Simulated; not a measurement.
# As2CaZn2, PBE: a self-consistent calculation at fixed positions

Program: an electronic-structure code (development build), plane waves with its own PAW datasets. The cell is disordered. It was generated, and needn't be a real material.

## Input

Lengths are in Å, energies in eV and positions fractional. Keys for the starting density, mixing and convergence are left out.

```yaml
crystal:
  lattice:
    - [4.157216, 1.459446, 0.115778]
    - [-0.329542, 5.585829, 0.020498]
    - [0.648139, -1.137818, 5.031574]
  atoms:
    - { symbol: As, position: [0.714332, 0.347004, 0.351354] }
    - { symbol: As, position: [0.092933, 0.062715, 0.906774] }
    - { symbol: Ca, position: [0.457339, 0.902122, 0.348883] }
    - { symbol: Zn, position: [0.471815, 0.370425, 0.87074] }
    - { symbol: Zn, position: [0.896328, 0.641951, 0.756298] }
kpoints:
  mp_grid: { grid: [4, 4, 4], shift: [0.0, 0.0, 0.0] }
magnetization:
  spin_polarized: false
scf:
  occupations: { method: fermi_dirac }
  lower_state_search: "off"
hamiltonian:
  pseudopotentials: { kind: paw }
  xc: pbe
basis:
  ecutwfc: 420
```

## Result

- Free energy: -18168.3043 eV per cell, -3633.6609 eV per atom (its zero depends on the PAW datasets)
- Energy extrapolated to zero smearing: -18168.2715 eV per cell
- Valence electrons: 64
- k-points at the start of the run: 36
- Spin: not polarised

Electrons near each atom are the smooth valence density's integral over a sphere (radii in Å: As 1.40, Ca 1.40, Zn 1.40). The spheres may overlap, only waves up to 11 Å⁻¹ are summed, and the values aren't ionic charges.

| Atom | Electrons |
|---|---|
| As 1 | 13.95 |
| As 2 | 13.94 |
| Ca 3 | 8.39 |
| Zn 4 | 11.06 |
| Zn 5 | 11.04 |

Long-wave Fourier components of the smooth valence density, as its integral over the cell times exp(-iG·r), in electrons:

| h k l | d, Å | Re | Im |
|---|---|---|---|
| 0 1 0 | 5.206 | -2.85 | -10.6 |
| 0 0 1 | 5.019 | 6.13 | 8.40 |
| 1 0 0 | 4.195 | -1.32 | 7.39 |
| 0 1 -1 | 4.177 | 9.68 | -0.86 |
| 1 1 0 | 3.883 | 8.96 | -9.01 |
| 1 0 1 | 3.467 | 13.0 | 1.32 |
| 0 1 1 | 3.229 | 0.40 | -7.67 |
| 1 1 -1 | 3.161 | 13.5 | 9.27 |
| 1 0 -1 | 3.017 | 0.31 | -22.1 |
| 1 1 1 | 2.988 | -5.00 | -3.54 |
| 1 -1 0 | 2.874 | 4.35 | -20.3 |
| 1 -1 1 | 2.793 | 27.2 | 16.8 |
| 0 2 0 | 2.603 | 2.95 | 6.77 |
| 0 2 -1 | 2.593 | -10.1 | -10.6 |

This state isn't known to be the ground state.
